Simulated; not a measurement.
# NiMn3N, r2SCAN: a self-consistent calculation at fixed positions

Program: an electronic-structure code (development build), plane waves with its own PAW datasets. The cell is strained, with displaced atoms. It was generated, and needn't be a real material.

## Input

Lengths are in Å, energies in eV and positions fractional. Keys for the starting density, mixing and convergence are left out.

```yaml
crystal:
  lattice:
    - [3.630028, -0.019227, 0.076473]
    - [-0.019227, 3.789913, 0.006103]
    - [0.076473, 0.006103, 3.807727]
  atoms:
    - { symbol: Ni, position: [0.025861, 0.040805, 0.001457] }
    - { symbol: Mn, position: [0.022956, 0.502197, 0.508425] }
    - { symbol: Mn, position: [0.513173, 0.010303, 0.521846] }
    - { symbol: Mn, position: [0.513012, 0.520174, 0.994986] }
    - { symbol: "N", position: [0.495538, 0.472974, 0.487158] }
kpoints:
  mp_grid: { grid: [5, 5, 5], shift: [0.0, 0.5, 0.0] }
magnetization:
  spin_polarized: false
scf:
  occupations: { method: cold, width: 0.0174 }
  lower_state_search: "off"
hamiltonian:
  pseudopotentials: { kind: paw }
  xc: r2scan
basis:
  ecutwfc: 500
```

## Result

- Free energy: -17940.5981 eV per cell, -3588.1196 eV per atom (its zero depends on the PAW datasets)
- Energy extrapolated to zero smearing: -17940.5979 eV per cell
- Valence electrons: 68
- k-points at the start of the run: 63
- Spin: not polarised

Electrons near each atom are the smooth valence density's integral over a sphere (radii in Å: Ni 1.38, Mn 1.40, N 1.02). The spheres may overlap, only waves up to 11 Å⁻¹ are summed, and the values aren't ionic charges.

| Atom | Electrons |
|---|---|
| Ni 1 | 17.75 |
| Mn 2 | 15.67 |
| Mn 3 | 15.39 |
| Mn 4 | 15.25 |
| N 5 | 5.50 |

Long-wave Fourier components of the smooth valence density, as the integral over the cell of the density times exp(-iG·r), in electrons:

| h k l | d, Å | Re | Im |
|---|---|---|---|
| 0 0 1 | 3.805 | -0.45 | 2.19 |
| 0 1 0 | 3.790 | -0.94 | -3.57 |
| 1 0 0 | 3.628 | -0.69 | -2.28 |
| 0 1 1 | 2.690 | 5.86 | -0.37 |
| 1 0 1 | 2.681 | 5.92 | -1.57 |
| 0 1 -1 | 2.680 | 5.92 | -1.66 |
| 1 -1 0 | 2.634 | 6.11 | 2.62 |
| 1 1 0 | 2.607 | 4.95 | -3.60 |
| 1 0 -1 | 2.573 | 5.98 | 0.38 |
| 1 -1 1 | 2.194 | 33.0 | -1.02 |
| 1 1 1 | 2.183 | 31.6 | -10.8 |
| 1 -1 -1 | 2.139 | 32.4 | 2.10 |
| 1 1 -1 | 2.119 | 31.1 | -7.45 |
| 0 0 2 | 1.903 | 32.8 | -2.07 |

This state isn't known to be the ground state. Spin polarisation was switched off, and a magnetic state may lie much lower.
